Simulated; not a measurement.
# Mn6Ge3, PBEsol: a self-consistent calculation at fixed positions

Program: an electronic-structure code (development build), plane waves with its own PAW datasets. The cell is a known structure type with other elements put in, then strained and with its atoms displaced. It was generated, and needn't be a real material.

## Input

Lengths are in Å, energies in eV and positions fractional. Keys for the starting density, mixing and convergence are left out.

```yaml
crystal:
  lattice:
    - [6.075537, -0.071994, 0.115244]
    - [-3.100117, 5.474495, 0.010181]
    - [0.065534, 0.044521, 3.501351]
  atoms:
    - { symbol: Mn, position: [0.58436, 0.010505, 0.531418] }
    - { symbol: Mn, position: [0.426451, 0.396301, 0.48174] }
    - { symbol: Mn, position: [0.010143, 0.583873, 0.491153] }
    - { symbol: Mn, position: [0.194799, 0.954383, 0.022009] }
    - { symbol: Mn, position: [0.699322, 0.721321, 0.015916] }
    - { symbol: Mn, position: [0.982565, 0.261175, 0.980241] }
    - { symbol: Ge, position: [0.027231, 0.024083, 0.488275] }
    - { symbol: Ge, position: [0.280724, 0.626356, 0.025296] }
    - { symbol: Ge, position: [0.680782, 0.293726, 0.00675] }
kpoints:
  mp_grid: { grid: [4, 4, 5], shift: [0.0, 0.0, 0.0] }
magnetization:
  spin_polarized: false
scf:
  occupations: { method: tetrahedron }
  lower_state_search: "off"
hamiltonian:
  pseudopotentials: { kind: paw }
  xc: pbesol
basis:
  ecutwfc: 420
```

## Result

- Free energy: -35967.4694 eV per cell, -3996.3855 eV per atom (its zero depends on the PAW datasets)
- Valence electrons: 132
- k-points at the start of the run: 42
- Spin: not polarised

Electrons near each atom are the smooth valence density's integral over a sphere (radii in Å: Mn 1.40, Ge 1.40). The spheres may overlap, only waves up to 11 Å⁻¹ are summed, and the values aren't ionic charges.

| Atom | Electrons |
|---|---|
| Mn 1 | 14.61 |
| Mn 2 | 14.60 |
| Mn 3 | 14.87 |
| Mn 4 | 15.21 |
| Mn 5 | 14.72 |
| Mn 6 | 15.67 |
| Ge 7 | 13.93 |
| Ge 8 | 13.91 |
| Ge 9 | 14.07 |

Long-wave Fourier components of the smooth valence density, as its integral over the cell times exp(-iG·r), in electrons:

| h k l | d, Å | Re | Im |
|---|---|---|---|
| 0 1 0 | 5.436 | 0.86 | -3.62 |
| 1 -1 0 | 5.356 | -3.12 | 1.05 |
| 1 0 0 | 5.247 | 8.04 | -1.49 |
| 0 0 1 | 3.499 | 10.6 | -3.92 |
| 1 -2 0 | 3.145 | 3.48 | -8.80 |
| 1 1 0 | 3.079 | 11.8 | 0.99 |
| 2 -1 0 | 3.035 | -4.10 | -2.42 |
| 0 1 1 | 2.977 | -1.54 | 6.10 |
| 1 0 1 | 2.974 | -0.55 | 2.00 |
| 1 -1 1 | 2.957 | -8.12 | 1.77 |
| 0 1 -1 | 2.908 | -7.52 | 0.71 |
| 1 -1 -1 | 2.901 | -2.13 | 8.40 |
| 1 0 -1 | 2.852 | 6.02 | 2.75 |
| 0 2 0 | 2.718 | 7.23 | -4.27 |

This state isn't known to be the ground state.
